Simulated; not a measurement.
# Bi2Pd4O8Li2, PBE: a self-consistent calculation at fixed positions

Program: an electronic-structure code (development build), plane waves with its own PAW datasets. The cell is strained, with displaced atoms. It was generated, and needn't be a real material.

## Input

Lengths are in Å, energies in eV and positions fractional. Keys for the starting density, mixing and convergence are left out.

```yaml
crystal:
  lattice:
    - [6.995102, -0.000132, -6.5e-05]
    - [-0.000132, 6.994744, -1.4e-05]
    - [-4.1e-05, -9.0e-06, 4.408654]
  atoms:
    - { symbol: Bi, position: [0.26253, 0.251812, 0.485784] }
    - { symbol: Bi, position: [0.75635, 0.737609, 0.509226] }
    - { symbol: Pd, position: [0.001145, 0.003016, 0.005504] }
    - { symbol: Pd, position: [0.499754, 0.999946, 0.992353] }
    - { symbol: Pd, position: [0.498022, 0.507778, 0.012399] }
    - { symbol: Pd, position: [0.006655, 0.513802, 0.993944] }
    - { symbol: O, position: [0.255139, 0.976905, 0.235341] }
    - { symbol: O, position: [0.514568, 0.25384, 0.255919] }
    - { symbol: O, position: [0.248733, 0.515196, 0.248506] }
    - { symbol: O, position: [0.97679, 0.246175, 0.241628] }
    - { symbol: O, position: [0.758422, 0.02138, 0.77115] }
    - { symbol: O, position: [0.023012, 0.764494, 0.762055] }
    - { symbol: O, position: [0.754283, 0.468687, 0.759111] }
    - { symbol: O, position: [0.481245, 0.74295, 0.749826] }
    - { symbol: Li, position: [0.749198, 0.252537, 0.503219] }
    - { symbol: Li, position: [0.25632, 0.744212, 0.50049] }
kpoints:
  mp_grid: { grid: [3, 3, 4], shift: [0.5, 0.5, 0.5] }
magnetization:
  spin_polarized: false
scf:
  occupations: { method: fermi_dirac }
  lower_state_search: "off"
hamiltonian:
  pseudopotentials: { kind: paw }
  xc: pbe
basis:
  ecutwfc: 420
```

## Result

- Free energy: -57629.3062 eV per cell, -3601.8316 eV per atom (its zero depends on the PAW datasets)
- Energy extrapolated to zero smearing: -57629.2982 eV per cell
- Valence electrons: 156
- k-points at the start of the run: 18
- Spin: not polarised

Electrons near each atom are the smooth valence density's integral over a sphere (radii in Å: Bi 1.40, Pd 1.40, O 0.95, Li 1.40). The spheres may overlap, only waves up to 11 Å⁻¹ are summed, and the values aren't ionic charges.

| Atom | Electrons |
|---|---|
| Bi 1 | 13.00 |
| Bi 2 | 12.85 |
| Pd 3 | 17.63 |
| Pd 4 | 17.40 |
| Pd 5 | 17.46 |
| Pd 6 | 17.42 |
| O 7 | 5.66 |
| O 8 | 5.70 |
| O 9 | 5.70 |
| O 10 | 5.62 |
| O 11 | 5.64 |
| O 12 | 5.68 |
| O 13 | 5.64 |
| O 14 | 5.66 |
| Li 15 | 3.68 |
| Li 16 | 3.61 |

Long-wave Fourier components of the smooth valence density, as its integral over the cell times exp(-iG·r), in electrons:

| h k l | d, Å | Re | Im |
|---|---|---|---|
| 1 0 0 | 6.995 | -0.34 | -1.14 |
| 0 1 0 | 6.995 | -0.89 | 1.31 |
| 1 -1 0 | 4.946 | 12.9 | -1.40 |
| 1 1 0 | 4.946 | -11.0 | 1.44 |
| 0 0 1 | 4.409 | 33.8 | -0.70 |
| 1 0 -1 | 3.730 | 19.8 | -1.49 |
| 1 0 1 | 3.730 | -17.2 | 0.57 |
| 0 1 -1 | 3.730 | 20.0 | 0.81 |
| 0 1 1 | 3.730 | -16.3 | 2.77 |
| 2 0 0 | 3.498 | 28.6 | 2.65 |
| 0 2 0 | 3.497 | 28.2 | -3.74 |
| 1 -1 -1 | 3.291 | -13.3 | 4.40 |
| 1 -1 1 | 3.291 | -13.2 | -0.78 |
| 1 1 -1 | 3.291 | 13.2 | 1.21 |

This state isn't known to be the ground state.
